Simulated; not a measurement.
# Y2Sb2S4Cl2, a composed functional: a self-consistent calculation at fixed positions

Program: an electronic-structure code (development build), plane waves with its own PAW datasets. The cell is a known structure type with other elements put in, at an estimated volume. It was generated, and needn't be a real material.

## Input

Lengths are in Å, energies in eV and positions fractional. Keys for the starting density, mixing and convergence are left out.

```yaml
crystal:
  lattice:
    - [0.0, 4.002288, 0.0]
    - [6.583524, -2.001144, 0.0]
    - [0.173856, 0.0, -9.960292]
  atoms:
    - { symbol: "Y", position: [0.0, 0.0, 0.5] }
    - { symbol: Sb, position: [0.291, 0.582, 0.8094] }
    - { symbol: Sb, position: [0.709, 0.418, 0.1906] }
    - { symbol: S, position: [0.924, 0.848, 0.757] }
    - { symbol: S, position: [0.076, 0.152, 0.243] }
    - { symbol: Cl, position: [0.366, 0.732, 0.4299] }
    - { symbol: Cl, position: [0.634, 0.268, 0.5701] }
    - { symbol: S, position: [0.36, 0.72, 0.04884] }
    - { symbol: S, position: [0.64, 0.28, 0.95116] }
    - { symbol: "Y", position: [0.0, 0.0, 0.0] }
kpoints:
  mp_grid: { grid: [5, 3, 2], shift: [0.0, 0.5, 0.5] }
magnetization:
  spin_polarized: false
scf:
  occupations: { method: fermi_dirac }
  lower_state_search: "off"
hamiltonian:
  pseudopotentials: { kind: paw }
  xc:
    exchange: { pbe: { weight: 1.0, kappa: 0.508, mu: 0.2518 } }
    correlation: { pbe: { weight: 1.0, beta: 0.0526 } }
basis:
  ecutwfc: 420
```

## Result

- Free energy: -26541.6621 eV per cell, -2654.1662 eV per atom (its zero depends on the PAW datasets)
- Energy extrapolated to zero smearing: -26541.5358 eV per cell
- Valence electrons: 90
- k-points at the start of the run: 15
- Spin: not polarised

Electrons near each atom are the smooth valence density's integral over a sphere (radii in Å: Y 1.40, Sb 1.40, S 1.32, Cl 1.28). The spheres may overlap, only waves up to 11 Å⁻¹ are summed, and the values aren't ionic charges.

| Atom | Electrons |
|---|---|
| Y 1 | 8.77 |
| Sb 2 | 12.89 |
| Sb 3 | 12.89 |
| S 4 | 5.36 |
| S 5 | 5.36 |
| Cl 6 | 6.19 |
| Cl 7 | 6.19 |
| S 8 | 5.33 |
| S 9 | 5.33 |
| Y 10 | 8.90 |

Long-wave Fourier components of the smooth valence density, as its integral over the cell times exp(-iG·r), in electrons:

| h k l | d, Å | Re | Im |
|---|---|---|---|
| 0 0 1 | 9.960 | 9.50 | 0.00 |
| 0 1 0 | 6.582 | -2.11 | 0.00 |
| 0 1 1 | 5.536 | -19.4 | 0.00 |
| 0 1 -1 | 5.448 | 3.32 | 0.00 |
| 0 0 2 | 4.980 | 3.65 | 0.00 |
| 0 1 2 | 4.005 | 10.3 | 0.00 |
| 0 1 -2 | 3.939 | 31.5 | 0.00 |
| 1 0 0 | 3.829 | 3.53 | 0.00 |
| 1 -1 0 | 3.829 | 3.53 | 0.00 |
| 1 0 1 | 3.580 | 10.1 | 0.00 |
| 1 -1 -1 | 3.580 | 10.1 | 0.00 |
| 1 0 -1 | 3.568 | -11.0 | 0.00 |
| 1 -1 1 | 3.568 | -11.0 | 0.00 |
| 0 0 3 | 3.320 | -16.1 | 0.00 |

This state isn't known to be the ground state.
